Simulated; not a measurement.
# CsCuCl3, PBE0: a self-consistent calculation at fixed positions

Program: an electronic-structure code (development build), plane waves with its own PAW datasets. The cell is a known structure type with other elements put in, at an estimated volume. It was generated, and needn't be a real material.

## Input

Lengths are in Å, energies in eV and positions fractional. Keys for the starting density, mixing and convergence are left out.

```yaml
crystal:
  lattice:
    - [5.14318327, 0.0, 0.0]
    - [0.0, 5.14318327, 0.0]
    - [0.0, 0.0, 5.14318327]
  atoms:
    - { symbol: Cs, position: [0.0, 0.0, 0.0] }
    - { symbol: Cu, position: [0.5, 0.5, 0.5], spin: 1.0 }
    - { symbol: Cl, position: [0.0, 0.5, 0.5] }
    - { symbol: Cl, position: [0.5, 0.0, 0.5] }
    - { symbol: Cl, position: [0.5, 0.5, 0.0] }
kpoints:
  mp_grid: { grid: [4, 4, 4], shift: [0, 0, 0] }
magnetization:
  spin_polarized: true
scf:
  occupations: { method: cold, width: 0.1381 }
hamiltonian:
  pseudopotentials: { kind: paw }
  xc: pbe0
basis:
  ecutwfc: 420
```

## Result

- Free energy: -15545.4834 eV per cell, -3109.0967 eV per atom (its zero depends on the PAW datasets)
- Energy extrapolated to zero smearing: -15545.4834 eV per cell
- Valence electrons: 49
- k-points at the start of the run: 10
- Spin: collinear
- Total spin moment of the cell: about -1.0 μB

Electrons near each atom are the smooth valence density's integral over a sphere (radii in Å: Cs 1.40, Cu 1.40, Cl 1.28). The spheres may overlap, only waves up to 11 Å⁻¹ are summed, and the values aren't ionic charges. The spin moments are the program's own, from other spheres that don't overlap.

| Atom | Electrons | Spin moment, μB |
|---|---|---|
| Cs 1 | 6.66 | 0.00 |
| Cu 2 | 17.84 | -0.75 |
| Cl 3 | 6.20 | -0.10 |
| Cl 4 | 6.23 | -0.02 |
| Cl 5 | 6.21 | -0.10 |

Long-wave Fourier components of the smooth valence density, as the integral over the cell of the density times exp(-iG·r), in electrons:

| h k l | d, Å | Re | Im |
|---|---|---|---|
| 0 0 1 | 5.143 | -16.5 | 0.00 |
| 0 1 0 | 5.143 | -16.4 | 0.00 |
| 1 0 0 | 5.143 | -16.5 | 0.00 |
| 0 1 1 | 3.637 | 15.0 | 0.00 |
| 0 1 -1 | 3.637 | 15.0 | 0.00 |
| 1 0 1 | 3.637 | 15.1 | 0.00 |
| 1 0 -1 | 3.637 | 15.1 | 0.00 |
| 1 1 0 | 3.637 | 15.0 | 0.00 |
| 1 -1 0 | 3.637 | 15.0 | 0.00 |
| 1 1 1 | 2.969 | -0.96 | 0.00 |
| 1 1 -1 | 2.969 | -0.96 | 0.00 |
| 1 -1 1 | 2.969 | -0.96 | 0.00 |
| 1 -1 -1 | 2.969 | -0.96 | 0.00 |
| 0 0 2 | 2.572 | 23.5 | 0.00 |

This state isn't known to be the ground state.
